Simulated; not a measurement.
# TmBi2Ni2, a composed functional: a self-consistent calculation at fixed positions

Program: an electronic-structure code (development build), plane waves with its own PAW datasets. The cell is a known structure type with other elements put in, at an estimated volume. It was generated, and needn't be a real material.

## Input

Lengths are in Å, energies in eV and positions fractional. Keys for the starting density, mixing and convergence are left out.

```yaml
crystal:
  lattice:
    - [2.29899499, 3.98197382, 0.0]
    - [-2.29899499, 3.98197382, 0.0]
    - [0.0, 0.0, 7.43853236]
  atoms:
    - { symbol: Tm, position: [0.0, 0.0, 0.0] }
    - { symbol: Bi, position: [0.6667, 0.6666, 0.24119] }
    - { symbol: Bi, position: [0.3333, 0.3334, 0.75881] }
    - { symbol: Ni, position: [0.6667, 0.6666, 0.6308] }
    - { symbol: Ni, position: [0.3333, 0.3334, 0.3692] }
kpoints:
  mp_grid: { grid: [5, 5, 3], shift: [0.0, 0.0, 0.0] }
magnetization:
  spin_polarized: false
scf:
  occupations: { method: fermi_dirac }
  lower_state_search: standard
hamiltonian:
  pseudopotentials: { kind: paw }
  xc: { exchange: r2scan, correlation: pbesol }
basis:
  ecutwfc: 500
```

## Result

- Free energy: -49483.9332 eV per cell, -9896.7866 eV per atom (its zero depends on the PAW datasets)
- Energy extrapolated to zero smearing: -49483.7202 eV per cell
- Valence electrons: 89
- k-points at the start of the run: 24
- Spin: not polarised

Electrons near each atom are the smooth valence density's integral over a sphere (radii in Å: Tm 1.40, Bi 1.40, Ni 1.38). The spheres may overlap, only waves up to 11 Å⁻¹ are summed, and the values aren't ionic charges.

| Atom | Electrons |
|---|---|
| Tm 1 | 20.80 |
| Bi 2 | 12.95 |
| Bi 3 | 12.95 |
| Ni 4 | 17.17 |
| Ni 5 | 17.17 |

Long-wave Fourier components of the smooth valence density, as its integral over the cell times exp(-iG·r), in electrons:

| h k l | d, Å | Re | Im |
|---|---|---|---|
| 0 0 1 | 7.439 | -0.67 | 0.00 |
| 0 1 0 | 3.982 | -7.38 | 0.00 |
| 1 0 0 | 3.982 | -7.35 | 0.00 |
| 1 1 0 | 3.982 | -7.35 | 0.00 |
| 0 0 2 | 3.719 | -3.87 | 0.00 |
| 0 1 1 | 3.511 | 23.8 | 0.00 |
| 0 1 -1 | 3.511 | 28.9 | 0.00 |
| 1 1 1 | 3.511 | 28.9 | 0.00 |
| 1 1 -1 | 3.511 | 23.8 | 0.00 |
| 1 0 1 | 3.511 | 23.8 | 0.00 |
| 1 0 -1 | 3.511 | 28.9 | 0.00 |
| 0 1 2 | 2.718 | 46.6 | 0.00 |
| 0 1 -2 | 2.718 | -0.84 | 0.00 |
| 1 0 2 | 2.718 | 46.6 | 0.00 |

This state isn't known to be the ground state.
